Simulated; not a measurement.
# Fe2, RPBE: a self-consistent calculation at fixed positions

Program: an electronic-structure code (development build), plane waves with its own PAW datasets. The cell is a known structure type with other elements put in, then strained and with its atoms displaced. It was generated, and needn't be a real material.

## Input

Lengths are in Å, energies in eV and positions fractional. Keys for the starting density, mixing and convergence are left out.

```yaml
crystal:
  lattice:
    - [2.878396, 0.029661, 0.042819]
    - [0.029661, 2.934723, -0.002933]
    - [0.042819, -0.002933, 2.960525]
  atoms:
    - { symbol: Fe, position: [0.551355, 0.55469, 0.416897] }
    - { symbol: Fe, position: [0.038678, 0.009169, 0.981541] }
kpoints:
  mp_grid: { grid: [6, 6, 6], shift: [0.5, 0.0, 0.0] }
magnetization:
  spin_polarized: false
scf:
  occupations: { method: gaussian, width: 0.0847 }
  lower_state_search: "off"
hamiltonian:
  pseudopotentials: { kind: paw }
  xc: rpbe
basis:
  ecutwfc: 420
```

## Result

- Free energy: -8969.0982 eV per cell, -4484.5491 eV per atom (its zero depends on the PAW datasets)
- Energy extrapolated to zero smearing: -8969.0831 eV per cell
- Valence electrons: 32
- k-points at the start of the run: 108
- Spin: not polarised

Electrons near each atom are the smooth valence density's integral over a sphere (radii in Å: Fe 1.40). The spheres may overlap, only waves up to 11 Å⁻¹ are summed, and the values aren't ionic charges.

| Atom | Electrons |
|---|---|
| Fe 1 | 15.81 |
| Fe 2 | 15.81 |

Long-wave Fourier components of the smooth valence density, as its integral over the cell times exp(-iG·r), in electrons:

| h k l | d, Å | Re | Im |
|---|---|---|---|
| 0 0 1 | 2.960 | 1.45 | -4.39 |
| 0 1 0 | 2.934 | 0.65 | 3.18 |
| 1 0 0 | 2.877 | 0.25 | 0.86 |
| 1 0 1 | 2.094 | 17.2 | 0.62 |
| 0 1 -1 | 2.086 | 14.2 | -8.11 |
| 0 1 1 | 2.081 | 17.2 | 2.04 |
| 1 1 0 | 2.076 | 15.1 | -7.90 |
| 1 -1 0 | 2.034 | 16.8 | -1.38 |
| 1 0 -1 | 2.033 | 13.6 | -9.31 |
| 1 1 1 | 1.715 | -0.05 | -0.28 |
| 1 -1 1 | 1.694 | 0.98 | -4.08 |
| 1 1 -1 | 1.684 | 3.74 | 3.62 |
| 1 -1 -1 | 1.659 | 0.53 | 1.25 |
| 0 0 2 | 1.480 | 8.55 | 6.34 |

This state isn't known to be the ground state.
